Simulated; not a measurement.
# Cu2ZnSnS4, a composed functional: a self-consistent calculation at fixed positions

Program: an electronic-structure code (development build), plane waves with its own PAW datasets. The cell is strained, with displaced atoms. It was generated, and needn't be a real material.

## Input

Lengths are in Å, energies in eV and positions fractional. Keys for the starting density, mixing and convergence are left out.

```yaml
crystal:
  lattice:
    - [-0.013866, 5.477892, -0.097939]
    - [5.452056, -0.013866, 0.005084]
    - [2.71402, 2.829783, -5.453521]
  atoms:
    - { symbol: Cu, position: [0.984251, 0.991875, 0.030307] }
    - { symbol: Cu, position: [0.776762, 0.271674, 0.458686] }
    - { symbol: Zn, position: [0.241999, 0.731353, 0.500243] }
    - { symbol: Sn, position: [0.56815, 0.481039, 0.003037] }
    - { symbol: S, position: [0.409381, 0.884431, 0.773473] }
    - { symbol: S, position: [0.05154, 0.076344, 0.303064] }
    - { symbol: S, position: [0.877792, 0.439722, 0.723951] }
    - { symbol: S, position: [0.65298, 0.607436, 0.257184] }
kpoints:
  mp_grid: { grid: [4, 4, 4], shift: [0.5, 0.0, 0.5] }
magnetization:
  spin_polarized: false
scf:
  occupations: { method: fermi_dirac }
  lower_state_search: "off"
hamiltonian:
  pseudopotentials: { kind: paw }
  xc: { exchange: { rpbe: 0.29, rpw86: 0.71 }, correlation: lda }
basis:
  ecutwfc: 420
```

## Result

- Free energy: -26570.4704 eV per cell, -3321.3088 eV per atom (its zero depends on the PAW datasets)
- Energy extrapolated to zero smearing: -26570.4663 eV per cell
- Valence electrons: 88
- k-points at the start of the run: 32
- Spin: not polarised

Electrons near each atom are the smooth valence density's integral over a sphere (radii in Å: Cu 1.40, Zn 1.40, Sn 1.40, S 1.32). The spheres may overlap, only waves up to 11 Å⁻¹ are summed, and the values aren't ionic charges.

| Atom | Electrons |
|---|---|
| Cu 1 | 18.62 |
| Cu 2 | 19.12 |
| Zn 3 | 11.52 |
| Sn 4 | 12.73 |
| S 5 | 5.38 |
| S 6 | 5.64 |
| S 7 | 5.98 |
| S 8 | 5.71 |

Long-wave Fourier components of the smooth valence density, as its integral over the cell times exp(-iG·r), in electrons:

| h k l | d, Å | Re | Im |
|---|---|---|---|
| 0 0 1 | 5.404 | -0.62 | -7.72 |
| 1 0 1 | 4.957 | 7.38 | -6.21 |
| 0 1 0 | 4.871 | 2.36 | -5.06 |
| 0 1 1 | 4.864 | 4.54 | 3.50 |
| 1 0 0 | 4.815 | 11.4 | 15.5 |
| 1 -1 0 | 3.873 | -1.05 | -4.43 |
| 1 1 1 | 3.854 | -0.20 | -8.24 |
| 1 -1 1 | 3.189 | 44.4 | -15.0 |
| 1 1 2 | 3.174 | 47.7 | 9.60 |
| 1 -1 -1 | 3.109 | 43.1 | 5.48 |
| 1 1 0 | 3.103 | 45.0 | -13.6 |
| 1 0 2 | 3.061 | 3.36 | 3.08 |
| 0 1 -1 | 3.008 | 13.1 | 8.92 |
| 0 1 2 | 3.003 | 10.9 | -9.37 |

This state isn't known to be the ground state.
